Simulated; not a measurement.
# As2Mn2Rb2, PBE0: a self-consistent calculation at fixed positions

Program: an electronic-structure code (development build), plane waves with its own PAW datasets. The cell is strained, with displaced atoms. It was generated, and needn't be a real material.

## Input

Lengths are in Å, energies in eV and positions fractional. Keys for the starting density, mixing and convergence are left out.

```yaml
crystal:
  lattice:
    - [4.357145, 0.00816, 0.012927]
    - [0.00816, 4.345119, -0.01376]
    - [0.023691, -0.025219, 7.998195]
  atoms:
    - { symbol: As, position: [0.004826, 0.499241, 0.172735] }
    - { symbol: As, position: [0.525476, 0.024184, 0.817084] }
    - { symbol: Mn, position: [0.020842, 0.02003, 0.000946], spin: 4.5 }
    - { symbol: Mn, position: [0.499759, 0.494354, 0.000687], spin: 4.5 }
    - { symbol: Rb, position: [0.009535, 0.494341, 0.644976] }
    - { symbol: Rb, position: [0.49645, 0.010722, 0.347456] }
kpoints:
  mp_grid: { grid: [4, 4, 3], shift: [0, 0, 0] }
magnetization:
  spin_polarized: true
scf:
  occupations: { method: fermi_dirac }
hamiltonian:
  pseudopotentials: { kind: paw }
  xc: pbe0
basis:
  ecutwfc: 420
```

## Result

- Free energy: -24053.8163 eV per cell, -4008.9694 eV per atom (its zero depends on the PAW datasets)
- Energy extrapolated to zero smearing: -24053.8163 eV per cell
- Valence electrons: 78
- k-points at the start of the run: 26
- Spin: collinear
- Total spin moment of the cell: about 0.0 μB

Electrons near each atom are the smooth valence density's integral over a sphere (radii in Å: As 1.40, Mn 1.40, Rb 1.40). The spheres may overlap, only waves up to 11 Å⁻¹ are summed, and the values aren't ionic charges. The spin moments are the program's own, from other spheres that don't overlap.

| Atom | Electrons | Spin moment, μB |
|---|---|---|
| As 1 | 14.30 | 0.00 |
| As 2 | 14.24 | 0.00 |
| Mn 3 | 14.10 | -4.19 |
| Mn 4 | 14.11 | 4.20 |
| Rb 5 | 7.51 | 0.00 |
| Rb 6 | 7.50 | 0.00 |

Long-wave Fourier components of the smooth valence density, as its integral over the cell times exp(-iG·r), in electrons:

| h k l | d, Å | Re | Im |
|---|---|---|---|
| 0 0 1 | 7.998 | 31.3 | 0.05 |
| 1 0 0 | 4.357 | 0.04 | -0.52 |
| 0 1 0 | 4.345 | -0.25 | -4.53 |
| 0 0 2 | 3.999 | 5.64 | -1.35 |
| 1 0 1 | 3.836 | -1.44 | -13.0 |
| 0 1 -1 | 3.828 | -2.01 | -14.6 |
| 1 0 -1 | 3.817 | 2.29 | 11.6 |
| 0 1 1 | 3.808 | 0.81 | 9.93 |
| 1 1 0 | 3.083 | -8.21 | 1.47 |
| 1 -1 0 | 3.071 | -8.28 | 0.06 |
| 1 0 2 | 2.955 | -0.41 | -25.6 |
| 0 1 -2 | 2.952 | -2.56 | -23.8 |
| 1 0 -2 | 2.938 | 2.80 | 21.1 |
| 0 1 2 | 2.933 | -0.17 | 22.7 |

This state isn't known to be the ground state.
